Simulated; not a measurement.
# Nb4P4S4, a composed functional: a self-consistent calculation at fixed positions

Program: an electronic-structure code (development build), plane waves with its own PAW datasets. The cell is strained, with displaced atoms. It was generated, and needn't be a real material.

## Input

Lengths are in Å, energies in eV and positions fractional. Keys for the starting density, mixing and convergence are left out.

```yaml
crystal:
  lattice:
    - [0.027123, 0.027824, 4.753264]
    - [6.684481, -0.063094, 0.039471]
    - [1.603054, 5.794287, -2.331786]
  atoms:
    - { symbol: Nb, position: [0.639489, 0.43709, 0.249089] }
    - { symbol: Nb, position: [0.660125, 0.888423, 0.261897] }
    - { symbol: Nb, position: [0.386379, 0.050826, 0.727405] }
    - { symbol: Nb, position: [0.42283, 0.595864, 0.747181] }
    - { symbol: P, position: [0.190208, 0.29157, 0.020012] }
    - { symbol: P, position: [0.236122, 0.725598, 0.994625] }
    - { symbol: P, position: [0.786774, 0.256019, 0.070205] }
    - { symbol: P, position: [0.80997, 0.719964, 0.034474] }
    - { symbol: S, position: [0.209814, 0.369658, 0.404143] }
    - { symbol: S, position: [0.253498, 0.91209, 0.461843] }
    - { symbol: S, position: [0.750442, 0.100267, 0.555927] }
    - { symbol: S, position: [0.785246, 0.557924, 0.5725] }
kpoints:
  mp_grid: { grid: [4, 3, 3], shift: [0.5, 0.0, 0.0] }
magnetization:
  spin_polarized: false
scf:
  occupations: { method: fermi_dirac }
  lower_state_search: "off"
hamiltonian:
  pseudopotentials: { kind: paw }
  xc: { exchange: r2scan, correlation: pbe }
basis:
  ecutwfc: 500
```

## Result

- Free energy: -24917.2230 eV per cell, -2076.4353 eV per atom (its zero depends on the PAW datasets)
- Energy extrapolated to zero smearing: -24917.1159 eV per cell
- Valence electrons: 96
- k-points at the start of the run: 18
- Spin: not polarised

Electrons near each atom are the smooth valence density's integral over a sphere (radii in Å: Nb 1.40, P 1.39, S 1.32). The spheres may overlap, only waves up to 11 Å⁻¹ are summed, and the values aren't ionic charges.

| Atom | Electrons |
|---|---|
| Nb 1 | 12.19 |
| Nb 2 | 11.45 |
| Nb 3 | 11.75 |
| Nb 4 | 11.62 |
| P 5 | 4.88 |
| P 6 | 5.14 |
| P 7 | 5.42 |
| P 8 | 5.34 |
| S 9 | 5.60 |
| S 10 | 6.03 |
| S 11 | 5.66 |
| S 12 | 5.72 |

Long-wave Fourier components of the smooth valence density, as its integral over the cell times exp(-iG·r), in electrons:

| h k l | d, Å | Re | Im |
|---|---|---|---|
| 0 1 0 | 6.457 | -2.75 | 3.47 |
| 0 0 1 | 5.823 | -5.11 | -2.97 |
| 0 1 1 | 5.018 | -7.18 | 4.93 |
| 1 0 0 | 4.419 | -21.3 | 4.67 |
| 1 0 -1 | 4.382 | -17.7 | 4.87 |
| 0 1 -1 | 3.856 | -2.00 | -1.58 |
| 1 1 0 | 3.841 | -1.14 | -7.20 |
| 1 -1 -1 | 3.788 | 0.17 | 6.86 |
| 1 1 -1 | 3.483 | -1.04 | -0.27 |
| 1 -1 0 | 3.479 | 0.86 | 0.60 |
| 0 2 0 | 3.228 | 11.3 | 1.80 |
| 0 2 1 | 3.196 | 15.2 | 3.95 |
| 1 0 1 | 3.024 | 17.2 | -3.52 |
| 1 0 -2 | 2.989 | 13.8 | -4.53 |

This state isn't known to be the ground state.
